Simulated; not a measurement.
# Dy2Sb4Ag2, PBE +U: a self-consistent calculation at fixed positions

Program: an electronic-structure code (development build), plane waves with its own PAW datasets. The cell is strained, with displaced atoms. It was generated, and needn't be a real material.

## Input

Lengths are in Å, energies in eV and positions fractional. Keys for the starting density, mixing and convergence are left out.

```yaml
crystal:
  lattice:
    - [4.2918, -0.014879, -0.004768]
    - [-0.014879, 4.344486, -0.1095]
    - [-0.011686, -0.268373, 10.862633]
  atoms:
    - { symbol: Dy, position: [0.281041, 0.239807, 0.245791], spin: 5.0 }
    - { symbol: Dy, position: [0.801743, 0.743459, 0.742918], spin: -5.0 }
    - { symbol: Sb, position: [0.214263, 0.261548, 0.814596], spin: 0.0 }
    - { symbol: Sb, position: [0.746462, 0.750209, 0.183245], spin: 0.0 }
    - { symbol: Ag, position: [0.754651, 0.269481, 0.009584], spin: 0.0 }
    - { symbol: Ag, position: [0.257815, 0.785791, 0.009012], spin: 0.0 }
    - { symbol: Sb, position: [0.704515, 0.228783, 0.493583], spin: 0.0 }
    - { symbol: Sb, position: [0.222064, 0.811728, 0.495231], spin: 0.0 }
kpoints:
  mp_grid: { grid: [4, 4, 2], shift: [0.5, 0.5, 0.5] }
magnetization:
  spin_polarized: true
scf:
  occupations: { method: cold, width: 0.0113 }
hamiltonian:
  pseudopotentials: { kind: paw }
  xc: pbe
  hubbard:
    projectors: all-electron-ortho-atomic
    sites: [{ species: Dy, l: f, u_eff: 2.6 }]
basis:
  ecutwfc: 420
```

## Result

- Free energy: -62332.9681 eV per cell, -7791.6210 eV per atom (its zero depends on the PAW datasets)
- Energy extrapolated to zero smearing: -62332.9681 eV per cell
- Valence electrons: 138
- k-points at the start of the run: 16
- Spin: collinear
- Total spin moment of the cell: about 0.0 μB

Electrons near each atom are the smooth valence density's integral over a sphere (radii in Å: Dy 1.40, Sb 1.40, Ag 1.40). The spheres may overlap, only waves up to 11 Å⁻¹ are summed, and the values aren't ionic charges. The spin moments are the program's own, from other spheres that don't overlap.

| Atom | Electrons | Spin moment, μB |
|---|---|---|
| Dy 1 | 17.76 | 4.75 |
| Dy 2 | 17.76 | -4.74 |
| Sb 3 | 13.22 | 0.01 |
| Sb 4 | 13.26 | -0.01 |
| Ag 5 | 18.07 | 0.00 |
| Ag 6 | 18.06 | 0.00 |
| Sb 7 | 13.14 | 0.00 |
| Sb 8 | 13.14 | 0.00 |

Long-wave Fourier components of the smooth valence density, as its integral over the cell times exp(-iG·r), in electrons:

| h k l | d, Å | Re | Im |
|---|---|---|---|
| 0 0 1 | 10.852 | 19.2 | -3.08 |
| 0 0 2 | 5.426 | 7.21 | -4.73 |
| 0 1 0 | 4.340 | 6.88 | -0.99 |
| 1 0 0 | 4.292 | 2.70 | -0.53 |
| 0 1 -1 | 4.101 | 5.68 | 2.14 |
| 1 0 -1 | 3.994 | 10.2 | -10.7 |
| 1 0 1 | 3.988 | -7.33 | 9.73 |
| 0 1 1 | 3.962 | -14.1 | -3.05 |
| 0 0 3 | 3.618 | -10.8 | -7.42 |
| 0 1 -2 | 3.475 | -8.63 | -0.30 |
| 1 0 -2 | 3.370 | -18.8 | -1.14 |
| 1 0 2 | 3.362 | 10.1 | 1.66 |
| 0 1 2 | 3.310 | 21.0 | -0.97 |
| 1 -1 0 | 3.062 | -0.27 | -14.7 |

This state isn't known to be the ground state. An open f shell has many self-consistent states, and a run often ends in a higher one.
